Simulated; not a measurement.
# CeCd2Mg, BLYP: a self-consistent calculation at fixed positions

Program: an electronic-structure code (development build), plane waves with its own PAW datasets. The cell is a known structure type with other elements put in, then strained and with its atoms displaced. It was generated, and needn't be a real material.

## Input

Lengths are in Å, energies in eV and positions fractional. Keys for the starting density, mixing and convergence are left out.

```yaml
crystal:
  lattice:
    - [-0.136417, 3.636195, 3.7488]
    - [3.873084, -0.102573, 3.714957]
    - [3.873641, 3.602909, -0.103131]
  atoms:
    - { symbol: Ce, position: [0.902627, 0.064856, 0.043643] }
    - { symbol: Cd, position: [0.249904, 0.243331, 0.22219] }
    - { symbol: Cd, position: [0.830168, 0.72112, 0.711956] }
    - { symbol: Mg, position: [0.463271, 0.441671, 0.477819] }
kpoints:
  mp_grid: { grid: [4, 4, 4], shift: [0.5, 0.0, 0.0] }
magnetization:
  spin_polarized: false
scf:
  occupations: { method: gaussian, width: 0.0104 }
  lower_state_search: "off"
hamiltonian:
  pseudopotentials: { kind: paw }
  xc: blyp
basis:
  ecutwfc: 420
```

## Result

- Free energy: -25061.5616 eV per cell, -6265.3904 eV per atom (its zero depends on the PAW datasets)
- Energy extrapolated to zero smearing: -25061.5616 eV per cell
- Valence electrons: 62
- k-points at the start of the run: 32
- Spin: not polarised

Electrons near each atom are the smooth valence density's integral over a sphere (radii in Å: Ce 1.40, Cd 1.40, Mg 1.40). The spheres may overlap, only waves up to 11 Å⁻¹ are summed, and the values aren't ionic charges.

| Atom | Electrons |
|---|---|
| Ce 1 | 9.39 |
| Cd 2 | 18.85 |
| Cd 3 | 18.85 |
| Mg 4 | 8.85 |

Long-wave Fourier components of the smooth valence density, as its integral over the cell times exp(-iG·r), in electrons:

| h k l | d, Å | Re | Im |
|---|---|---|---|
| 1 0 0 | 4.453 | 5.99 | 0.39 |
| 0 1 0 | 4.409 | -3.19 | -6.20 |
| 0 0 1 | 4.405 | -2.09 | -3.42 |
| 1 1 1 | 4.250 | -3.74 | -6.34 |
| 0 1 1 | 3.938 | -17.7 | -10.2 |
| 1 1 0 | 3.781 | -17.4 | 9.89 |
| 1 0 1 | 3.669 | -16.7 | 6.13 |
| 1 0 -1 | 2.778 | 31.1 | -7.14 |
| 1 -1 0 | 2.734 | 30.9 | -6.14 |
| 1 2 1 | 2.680 | 30.5 | 8.71 |
| 0 1 -1 | 2.659 | 34.5 | -1.31 |
| 1 1 2 | 2.637 | 30.9 | 10.5 |
| 2 1 1 | 2.608 | 28.6 | 3.16 |
| 1 -1 -1 | 2.394 | -11.8 | 8.77 |

This state isn't known to be the ground state.
